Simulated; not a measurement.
# NaBa2CO6, Hartree-Fock: a self-consistent calculation at fixed positions

Program: an electronic-structure code (development build), plane waves with its own PAW datasets. The cell is a known structure type with other elements put in, at an estimated volume. It was generated, and needn't be a real material.

## Input

Lengths are in Å, energies in eV and positions fractional. Keys for the starting density, mixing and convergence are left out.

```yaml
crystal:
  lattice:
    - [0.0, 4.04866, 4.04866]
    - [4.04866, 0.0, 4.04866]
    - [4.04866, 4.04866, 0.0]
  atoms:
    - { symbol: Na, position: [0.5, 0.5, 0.5] }
    - { symbol: Ba, position: [0.25, 0.25, 0.25] }
    - { symbol: Ba, position: [0.75, 0.75, 0.75] }
    - { symbol: C, position: [0.0, 0.0, 0.0] }
    - { symbol: O, position: [0.776, 0.224, 0.224] }
    - { symbol: O, position: [0.224, 0.776, 0.224] }
    - { symbol: O, position: [0.224, 0.776, 0.776] }
    - { symbol: O, position: [0.776, 0.224, 0.776] }
    - { symbol: O, position: [0.224, 0.224, 0.776] }
    - { symbol: O, position: [0.776, 0.776, 0.224] }
kpoints:
  mp_grid: { grid: [2, 2, 2], shift: [0, 0, 0] }
magnetization:
  spin_polarized: false
scf:
  occupations: { method: cold, width: 0.0725 }
hamiltonian:
  pseudopotentials: { kind: paw }
  xc: hf
basis:
  ecutwfc: 420
```

## Result

The hybrid ran on the mesh above. Its free energy and density were then corrected to a 4×4×4 mesh, by adding the change that a PBE run showed between the two meshes.

- Free energy: -16828.7953 eV per cell, -1682.8795 eV per atom (its zero depends on the PAW datasets)
- Valence electrons: 69
- k-points at the start of the run: 3
- Spin: not polarised

Electrons near each atom are the smooth valence density's integral over a sphere (radii in Å: Na 1.40, Ba 1.40, C 1.06, O 0.95). The spheres may overlap, only waves up to 11 Å⁻¹ are summed, and the values aren't ionic charges.

| Atom | Electrons |
|---|---|
| Na 1 | 8.61 |
| Ba 2 | 7.33 |
| Ba 3 | 7.33 |
| C 4 | 3.38 |
| O 5 | 5.54 |
| O 6 | 5.54 |
| O 7 | 5.54 |
| O 8 | 5.54 |
| O 9 | 5.54 |
| O 10 | 5.54 |

Long-wave Fourier components of the smooth valence density, as its integral over the cell times exp(-iG·r), in electrons:

| h k l | d, Å | Re | Im |
|---|---|---|---|
| 0 0 1 | 4.675 | 0.51 | 0.00 |
| 0 1 0 | 4.675 | 0.51 | 0.00 |
| 1 0 0 | 4.675 | 0.51 | 0.00 |
| 1 1 1 | 4.675 | 0.51 | 0.00 |
| 0 1 1 | 4.049 | 10.2 | 0.00 |
| 1 0 1 | 4.049 | 10.2 | 0.00 |
| 1 1 0 | 4.049 | 10.2 | 0.00 |
| 0 1 -1 | 2.863 | 6.62 | 0.00 |
| 1 0 -1 | 2.863 | 6.62 | 0.00 |
| 1 1 2 | 2.863 | 6.62 | 0.00 |
| 1 2 1 | 2.863 | 6.62 | 0.00 |
| 1 -1 0 | 2.863 | 6.62 | 0.00 |
| 2 1 1 | 2.863 | 6.62 | 0.00 |
| 0 1 2 | 2.441 | -5.81 | 0.00 |

This state isn't known to be the ground state.
